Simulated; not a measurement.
# Cl4Re2, a composed functional: a self-consistent calculation at fixed positions

Program: an electronic-structure code (development build), plane waves with its own PAW datasets. The cell is a slab in vacuum. It was generated, and needn't be a real material.

## Input

Lengths are in Å, energies in eV and positions fractional. Keys for the starting density, mixing and convergence are left out.

```yaml
crystal:
  lattice:
    - [5.569602, 0.0, 0.0]
    - [0.035476, 5.65549, 0.0]
    - [0.0, 0.0, 14.383855]
  atoms:
    - { symbol: Cl, position: [0.06989, 0.153673, 0.046786] }
    - { symbol: Cl, position: [0.552565, 0.266632, 0.220615] }
    - { symbol: Cl, position: [0.999228, 0.666001, 0.24212] }
    - { symbol: Cl, position: [0.544694, 0.700463, 0.046408] }
    - { symbol: Re, position: [0.79572, 0.438476, 0.311274] }
    - { symbol: Re, position: [0.313664, 0.477151, 0.332926] }
kpoints:
  mp_grid: { grid: [3, 3, 1], shift: [0.5, 0.0, 0.0] }
magnetization:
  spin_polarized: false
scf:
  occupations: { method: fermi_dirac }
  lower_state_search: "off"
hamiltonian:
  pseudopotentials: { kind: paw }
  xc: { exchange: { rpbe: 0.27, b88: 0.73 }, correlation: lyp }
basis:
  ecutwfc: 420
```

## Result

- Free energy: -26101.6581 eV per cell, -4350.2764 eV per atom (its zero depends on the PAW datasets)
- Energy extrapolated to zero smearing: -26101.4205 eV per cell
- Valence electrons: 58
- k-points at the start of the run: 5
- Spin: not polarised

Electrons near each atom are the smooth valence density's integral over a sphere (radii in Å: Cl 1.28, Re 1.40). The spheres may overlap, only waves up to 11 Å⁻¹ are summed, and the values aren't ionic charges.

| Atom | Electrons |
|---|---|
| Cl 1 | 5.91 |
| Cl 2 | 6.38 |
| Cl 3 | 6.59 |
| Cl 4 | 5.91 |
| Re 5 | 14.04 |
| Re 6 | 13.30 |

Long-wave Fourier components of the smooth valence density, as its integral over the cell times exp(-iG·r), in electrons:

| h k l | d, Å | Re | Im |
|---|---|---|---|
| 0 0 1 | 14.384 | 2.18 | -43.2 |
| 0 0 2 | 7.192 | -17.4 | 11.0 |
| 0 1 0 | 5.655 | -25.6 | -6.42 |
| 1 0 0 | 5.569 | -1.35 | 1.48 |
| 0 1 1 | 5.263 | 5.17 | 26.1 |
| 0 1 -1 | 5.263 | 17.4 | -21.0 |
| 1 0 1 | 5.194 | 2.66 | 1.29 |
| 1 0 -1 | 5.194 | -2.50 | 0.01 |
| 0 0 3 | 4.795 | 25.5 | 6.16 |
| 0 1 2 | 4.446 | 20.4 | -12.3 |
| 0 1 -2 | 4.446 | 13.7 | 21.7 |
| 1 0 2 | 4.404 | 0.69 | -4.77 |
| 1 0 -2 | 4.404 | -2.36 | -4.32 |
| 1 1 0 | 3.981 | 4.11 | -1.82 |

This state isn't known to be the ground state.
